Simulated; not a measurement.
# Eu2S4Rb2, PBE +U: a self-consistent calculation at fixed positions

Program: an electronic-structure code (development build), plane waves with its own PAW datasets. The cell is strained, with displaced atoms. It was generated, and needn't be a real material.

## Input

Lengths are in Å, energies in eV and positions fractional. Keys for the starting density, mixing and convergence are left out.

```yaml
crystal:
  lattice:
    - [6.272836, 3.613356, 0.007853]
    - [-2.099676, 3.628478, -0.019881]
    - [2.116589, 1.176802, 7.768269]
  atoms:
    - { symbol: Eu, position: [0.987603, 0.50926, 0.512422] }
    - { symbol: Eu, position: [0.503231, 0.018905, 0.487802] }
    - { symbol: S, position: [0.26231, 0.520434, 0.679961] }
    - { symbol: S, position: [0.763352, 0.968463, 0.682456] }
    - { symbol: S, position: [0.228849, 0.989955, 0.297239] }
    - { symbol: S, position: [0.720111, 0.526644, 0.307789] }
    - { symbol: Rb, position: [0.99797, 0.980936, 0.013555] }
    - { symbol: Rb, position: [0.497863, 0.518411, 0.004109] }
kpoints:
  mp_grid: { grid: [3, 4, 3], shift: [0.0, 0.5, 0.5] }
magnetization:
  spin_polarized: true
scf:
  occupations: { method: fermi_dirac, width: 0.038 }
hamiltonian:
  pseudopotentials: { kind: paw }
  xc: pbe
  hubbard:
    projectors: all-electron-ortho-atomic
    sites: [{ species: Eu, l: f, u: 7.07, j: 0.63 }]
basis:
  ecutwfc: 420
```

## Result

- Free energy: -27686.5292 eV per cell, -3460.8162 eV per atom (its zero depends on the PAW datasets)
- Energy extrapolated to zero smearing: -27686.5289 eV per cell
- Valence electrons: 76
- k-points at the start of the run: 18
- Spin: collinear
- Total spin moment of the cell: about 12.0 μB

Electrons near each atom are the smooth valence density's integral over a sphere (radii in Å: Eu 1.40, S 1.32, Rb 1.40). The spheres may overlap, only waves up to 11 Å⁻¹ are summed, and the values aren't ionic charges. The spin moments are the program's own, from other spheres that don't overlap.

| Atom | Electrons | Spin moment, μB |
|---|---|---|
| Eu 1 | 14.61 | 6.09 |
| Eu 2 | 14.60 | 6.12 |
| S 3 | 5.34 | -0.10 |
| S 4 | 5.39 | -0.08 |
| S 5 | 5.32 | -0.10 |
| S 6 | 5.37 | -0.09 |
| Rb 7 | 7.47 | -0.01 |
| Rb 8 | 7.47 | -0.01 |

Long-wave Fourier components of the smooth valence density, as its integral over the cell times exp(-iG·r), in electrons:

| h k l | d, Å | Re | Im |
|---|---|---|---|
| 0 0 1 | 7.765 | -22.9 | -1.27 |
| 1 0 0 | 6.909 | -0.30 | 1.34 |
| 1 0 1 | 6.154 | -0.11 | 0.43 |
| 1 0 -1 | 4.533 | 0.34 | -3.26 |
| 0 1 0 | 4.192 | -0.06 | 2.96 |
| 1 0 2 | 3.922 | -0.38 | -3.06 |
| 0 0 2 | 3.883 | 22.5 | -2.38 |
| 0 1 -1 | 3.704 | 0.71 | 3.26 |
| 0 1 1 | 3.674 | -0.06 | -1.04 |
| 1 1 0 | 3.585 | -10.5 | 1.43 |
| 1 -1 0 | 3.582 | -9.26 | -2.37 |
| 2 0 1 | 3.578 | -9.65 | -1.27 |
| 1 -1 1 | 3.475 | 18.0 | 0.78 |
| 2 0 0 | 3.454 | 18.1 | 0.44 |

This state isn't known to be the ground state.
